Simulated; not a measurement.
# K2Na2S2F8, a composed functional: a self-consistent calculation at fixed positions

Program: an electronic-structure code (development build), plane waves with its own PAW datasets. The cell is a known structure type with other elements put in, at an estimated volume. It was generated, and needn't be a real material.

## Input

Lengths are in Å, energies in eV and positions fractional. Keys for the starting density, mixing and convergence are left out.

```yaml
crystal:
  lattice:
    - [5.841418, 0.0, 0.0]
    - [-2.920709, 5.058819, 0.0]
    - [0.0, 0.0, 7.47759]
  atoms:
    - { symbol: K, position: [0.0, 0.0, 0.0] }
    - { symbol: Na, position: [0.0, 0.0, 0.504] }
    - { symbol: Na, position: [0.66667, 0.33333, 0.689] }
    - { symbol: K, position: [0.33333, 0.66667, 0.309] }
    - { symbol: S, position: [0.66667, 0.33333, 0.234] }
    - { symbol: S, position: [0.33333, 0.66667, 0.764] }
    - { symbol: F, position: [0.66667, 0.33333, 0.026] }
    - { symbol: F, position: [0.33333, 0.66667, 0.955] }
    - { symbol: F, position: [0.187, 0.813, 0.71] }
    - { symbol: F, position: [0.187, 0.374, 0.71] }
    - { symbol: F, position: [0.626, 0.813, 0.71] }
    - { symbol: F, position: [0.803, 0.197, 0.314] }
    - { symbol: F, position: [0.803, 0.606, 0.314] }
    - { symbol: F, position: [0.394, 0.197, 0.314] }
kpoints:
  mp_grid: { grid: [4, 4, 3], shift: [0.0, 0.0, 0.5] }
magnetization:
  spin_polarized: false
scf:
  occupations: { method: fermi_dirac }
  lower_state_search: "off"
hamiltonian:
  pseudopotentials: { kind: paw }
  xc:
    exchange: { pbe: { weight: 1.0, kappa: 0.902, mu: 0.2111 } }
    correlation: lyp
total_charge: -1
basis:
  ecutwfc: 420
```

## Result

- Free energy: -14292.4381 eV per cell, -1020.8884 eV per atom (its zero depends on the PAW datasets)
- Energy extrapolated to zero smearing: -14292.3059 eV per cell
- Valence electrons: 105
- k-points at the start of the run: 9
- Spin: not polarised

Electrons near each atom are the smooth valence density's integral over a sphere (radii in Å: K 1.40, Na 1.40, S 1.32, F 0.96). The spheres may overlap, only waves up to 11 Å⁻¹ are summed, and the values aren't ionic charges.

| Atom | Electrons |
|---|---|
| K 1 | 7.89 |
| Na 2 | 8.43 |
| Na 3 | 8.39 |
| K 4 | 7.94 |
| S 5 | 10.11 |
| S 6 | 10.31 |
| F 7 | 6.90 |
| F 8 | 6.99 |
| F 9 | 6.92 |
| F 10 | 6.92 |
| F 11 | 6.92 |
| F 12 | 6.95 |
| F 13 | 6.95 |
| F 14 | 6.95 |

Long-wave Fourier components of the smooth valence density, as its integral over the cell times exp(-iG·r), in electrons:

| h k l | d, Å | Re | Im |
|---|---|---|---|
| 0 0 1 | 7.478 | -5.37 | 2.37 |
| 0 1 0 | 5.059 | -3.61 | -1.73 |
| 1 0 0 | 5.059 | -3.61 | 1.73 |
| 1 -1 0 | 5.059 | -3.61 | -1.73 |
| 0 1 1 | 4.190 | -15.9 | 1.86 |
| 0 1 -1 | 4.190 | 6.58 | 0.87 |
| 1 0 1 | 4.190 | 6.58 | -0.87 |
| 1 0 -1 | 4.190 | -15.9 | -1.86 |
| 1 -1 1 | 4.190 | -15.9 | 1.86 |
| 1 -1 -1 | 4.190 | 6.58 | 0.87 |
| 0 0 2 | 3.739 | -20.0 | 3.62 |
| 0 1 2 | 3.007 | 9.83 | -0.99 |
| 0 1 -2 | 3.007 | 17.3 | 0.55 |
| 1 0 2 | 3.007 | 17.3 | -0.55 |

This state isn't known to be the ground state.
